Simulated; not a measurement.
# NiN2Br2, a composed functional: a self-consistent calculation at fixed positions

Program: an electronic-structure code (development build), plane waves with its own PAW datasets. The cell is a known structure type with other elements put in, at an estimated volume. It was generated, and needn't be a real material.

## Input

Lengths are in Å, energies in eV and positions fractional. Keys for the starting density, mixing and convergence are left out.

```yaml
crystal:
  lattice:
    - [-3.94918364, 0.0, 0.0]
    - [0.0, -4.08783477, 4.08783477]
    - [0.0, 4.08783477, 4.08783477]
  atoms:
    - { symbol: Ni, position: [0.0, 0.0, 0.0], spin: 2.0 }
    - { symbol: "N", position: [0.0, 0.75, 0.25] }
    - { symbol: "N", position: [0.0, 0.25, 0.75] }
    - { symbol: Br, position: [0.5, 0.233, 0.233] }
    - { symbol: Br, position: [0.5, 0.767, 0.767] }
kpoints:
  mp_grid: { grid: [5, 3, 3], shift: [0, 0, 0] }
magnetization:
  spin_polarized: true
scf:
  occupations: { method: fermi_dirac }
hamiltonian:
  pseudopotentials: { kind: paw }
  xc: { exchange: pbesol, correlation: pbesol, exx: { coeff: 0.409 } }
basis:
  ecutwfc: 420
```

## Result

- Free energy: -12096.1189 eV per cell, -2419.2238 eV per atom (its zero depends on the PAW datasets)
- Energy extrapolated to zero smearing: -12096.1189 eV per cell
- Valence electrons: 42
- k-points at the start of the run: 12
- Spin: collinear
- Total spin moment of the cell: about -4.0 μB

Electrons near each atom are the smooth valence density's integral over a sphere (radii in Å: Ni 1.38, N 1.02, Br 1.40). The spheres may overlap, only waves up to 11 Å⁻¹ are summed, and the values aren't ionic charges. The spin moments are the program's own, from other spheres that don't overlap.

| Atom | Electrons | Spin moment, μB |
|---|---|---|
| Ni 1 | 17.02 | 1.58 |
| N 2 | 4.11 | -2.13 |
| N 3 | 4.11 | -2.13 |
| Br 4 | 6.01 | -0.07 |
| Br 5 | 6.01 | -0.07 |

Long-wave Fourier components of the smooth valence density, as its integral over the cell times exp(-iG·r), in electrons:

| h k l | d, Å | Re | Im |
|---|---|---|---|
| 0 0 1 | 5.781 | 17.5 | 0.00 |
| 0 1 0 | 5.781 | 17.5 | 0.00 |
| 0 1 1 | 4.088 | 14.0 | 0.00 |
| 0 1 -1 | 4.088 | 16.0 | 0.00 |
| 1 0 0 | 3.949 | 13.8 | 0.00 |
| 1 0 1 | 3.261 | 13.1 | 0.00 |
| 1 0 -1 | 3.261 | 13.1 | 0.00 |
| 1 1 0 | 3.261 | 13.1 | 0.00 |
| 1 -1 0 | 3.261 | 13.1 | 0.00 |
| 0 0 2 | 2.890 | 2.01 | 0.00 |
| 0 2 0 | 2.890 | 2.01 | 0.00 |
| 1 1 1 | 2.840 | 24.0 | 0.00 |
| 1 1 -1 | 2.840 | 2.02 | 0.00 |
| 1 -1 1 | 2.840 | 2.02 | 0.00 |

This state isn't known to be the ground state.
